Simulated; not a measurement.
# Rh6CaGe4, a composed functional: a self-consistent calculation at fixed positions

Program: an electronic-structure code (development build), plane waves with its own PAW datasets. The cell is a known structure type with other elements put in, at an estimated volume. It was generated, and needn't be a real material.

## Input

Lengths are in Å, energies in eV and positions fractional. Keys for the starting density, mixing and convergence are left out.

```yaml
crystal:
  lattice:
    - [6.974333, 0.0, 0.0]
    - [-3.487167, 6.039951, 0.0]
    - [0.0, 0.0, 3.636803]
  atoms:
    - { symbol: Rh, position: [0.535, 0.465, 0.0] }
    - { symbol: Rh, position: [0.93, 0.465, 0.0] }
    - { symbol: Rh, position: [0.535, 0.07, 0.0] }
    - { symbol: Ca, position: [0.0, 0.0, 0.0] }
    - { symbol: Ge, position: [0.812, 0.188, 0.5] }
    - { symbol: Ge, position: [0.376, 0.188, 0.5] }
    - { symbol: Ge, position: [0.812, 0.624, 0.5] }
    - { symbol: Ge, position: [0.3333, 0.6667, 0.0] }
    - { symbol: Rh, position: [0.2002, 0.7998, 0.5] }
    - { symbol: Rh, position: [0.5996, 0.7998, 0.5] }
    - { symbol: Rh, position: [0.2002, 0.4004, 0.5] }
kpoints:
  mp_grid: { grid: [3, 3, 5], shift: [0.0, 0.0, 0.5] }
magnetization:
  spin_polarized: false
scf:
  occupations: { method: gaussian, width: 0.2698 }
  lower_state_search: "off"
hamiltonian:
  pseudopotentials: { kind: paw }
  xc: { exchange: r2scan, correlation: pbesol }
basis:
  ecutwfc: 500
```

## Result

- Free energy: -57603.7082 eV per cell, -5236.7007 eV per atom (its zero depends on the PAW datasets)
- Energy extrapolated to zero smearing: -57603.6135 eV per cell
- Valence electrons: 168
- k-points at the start of the run: 12
- Spin: not polarised

Electrons near each atom are the smooth valence density's integral over a sphere (radii in Å: Rh 1.40, Ca 1.40, Ge 1.40). The spheres may overlap, only waves up to 11 Å⁻¹ are summed, and the values aren't ionic charges.

| Atom | Electrons |
|---|---|
| Rh 1 | 16.72 |
| Rh 2 | 16.72 |
| Rh 3 | 16.72 |
| Ca 4 | 8.69 |
| Ge 5 | 13.74 |
| Ge 6 | 13.74 |
| Ge 7 | 13.74 |
| Ge 8 | 14.01 |
| Rh 9 | 16.77 |
| Rh 10 | 16.77 |
| Rh 11 | 16.77 |

Long-wave Fourier components of the smooth valence density, as its integral over the cell times exp(-iG·r), in electrons:

| h k l | d, Å | Re | Im |
|---|---|---|---|
| 0 1 0 | 6.040 | -16.0 | 3.31 |
| 1 0 0 | 6.040 | -16.0 | -3.31 |
| 1 -1 0 | 6.040 | -16.0 | 3.30 |
| 0 0 1 | 3.637 | -14.9 | 0.00 |
| 1 1 0 | 3.487 | -6.43 | 0.00 |
| 1 -2 0 | 3.487 | -6.43 | 0.01 |
| 2 -1 0 | 3.487 | -6.43 | 0.01 |
| 0 1 1 | 3.116 | -9.17 | -4.26 |
| 0 1 -1 | 3.116 | -9.17 | -4.26 |
| 1 0 1 | 3.116 | -9.17 | 4.26 |
| 1 0 -1 | 3.116 | -9.17 | 4.26 |
| 1 -1 1 | 3.116 | -9.17 | -4.26 |
| 1 -1 -1 | 3.116 | -9.17 | -4.26 |
| 0 2 0 | 3.020 | -0.66 | -7.89 |

This state isn't known to be the ground state.
